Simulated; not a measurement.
# Na6P2S8, a composed functional: a self-consistent calculation at fixed positions

Program: an electronic-structure code (development build), plane waves with its own PAW datasets. The cell is strained, with displaced atoms. It was generated, and needn't be a real material.

## Input

Lengths are in Å, energies in eV and positions fractional. Keys for the starting density, mixing and convergence are left out.

```yaml
crystal:
  lattice:
    - [7.200805, 0.00885, -0.068193]
    - [0.00885, 7.073636, 0.07256]
    - [-0.069414, 0.073859, 7.305795]
  atoms:
    - { symbol: Na, position: [0.007923, 0.494384, 0.417466] }
    - { symbol: Na, position: [0.501733, 0.997124, 0.559336] }
    - { symbol: Na, position: [0.505456, 0.989284, 0.066902] }
    - { symbol: Na, position: [0.002514, 0.493049, 0.918982] }
    - { symbol: Na, position: [0.005204, 0.000996, 0.986184] }
    - { symbol: Na, position: [0.510191, 0.501731, 0.490957] }
    - { symbol: P, position: [0.994913, 0.000167, 0.49847] }
    - { symbol: P, position: [0.490079, 0.478547, 7.8e-05] }
    - { symbol: S, position: [0.326264, 0.34083, 0.15853] }
    - { symbol: S, position: [0.332206, 0.689072, 0.826505] }
    - { symbol: S, position: [0.683282, 0.642187, 0.161808] }
    - { symbol: S, position: [0.656319, 0.326286, 0.85428] }
    - { symbol: S, position: [0.820825, 0.144136, 0.339904] }
    - { symbol: S, position: [0.826181, 0.81875, 0.668393] }
    - { symbol: S, position: [0.196269, 0.848762, 0.340726] }
    - { symbol: S, position: [0.157945, 0.199513, 0.660689] }
kpoints:
  mp_grid: { grid: [3, 3, 3], shift: [0.0, 0.0, 0.0] }
magnetization:
  spin_polarized: false
scf:
  occupations: { method: fermi_dirac }
  lower_state_search: "off"
hamiltonian:
  pseudopotentials: { kind: paw }
  xc: { exchange: { rpw86: 0.23, rpbe: 0.77 }, correlation: pbesol }
basis:
  ecutwfc: 420
```

## Result

- Free energy: -17780.7496 eV per cell, -1111.2969 eV per atom (its zero depends on the PAW datasets)
- Energy extrapolated to zero smearing: -17780.7496 eV per cell
- Valence electrons: 112
- k-points at the start of the run: 14
- Spin: not polarised

Electrons near each atom are the smooth valence density's integral over a sphere (radii in Å: Na 1.40, P 1.39, S 1.32). The spheres may overlap, only waves up to 11 Å⁻¹ are summed, and the values aren't ionic charges.

| Atom | Electrons |
|---|---|
| Na 1 | 8.20 |
| Na 2 | 8.23 |
| Na 3 | 8.21 |
| Na 4 | 8.22 |
| Na 5 | 8.16 |
| Na 6 | 8.17 |
| P 7 | 5.25 |
| P 8 | 5.59 |
| S 9 | 5.61 |
| S 10 | 5.31 |
| S 11 | 5.38 |
| S 12 | 5.58 |
| S 13 | 5.56 |
| S 14 | 5.36 |
| S 15 | 5.35 |
| S 16 | 5.34 |

Long-wave Fourier components of the smooth valence density, as its integral over the cell times exp(-iG·r), in electrons:

| h k l | d, Å | Re | Im |
|---|---|---|---|
| 0 0 1 | 7.304 | 0.11 | -0.07 |
| 1 0 0 | 7.200 | -0.79 | -0.05 |
| 0 1 0 | 7.072 | -0.37 | -0.52 |
| 1 0 -1 | 5.177 | -0.38 | -1.75 |
| 0 1 1 | 5.133 | -1.39 | -0.40 |
| 1 0 1 | 5.079 | 0.31 | 1.72 |
| 1 1 0 | 5.052 | -1.16 | -1.07 |
| 1 -1 0 | 5.038 | -0.66 | 1.55 |
| 0 1 -1 | 5.030 | -0.51 | -1.19 |
| 1 -1 -1 | 4.202 | 0.90 | -1.84 |
| 1 1 1 | 4.157 | 0.36 | 0.22 |
| 1 1 -1 | 4.153 | 0.97 | 0.91 |
| 1 -1 1 | 4.094 | -0.53 | -1.16 |
| 0 0 2 | 3.652 | 23.8 | 4.27 |

This state isn't known to be the ground state.
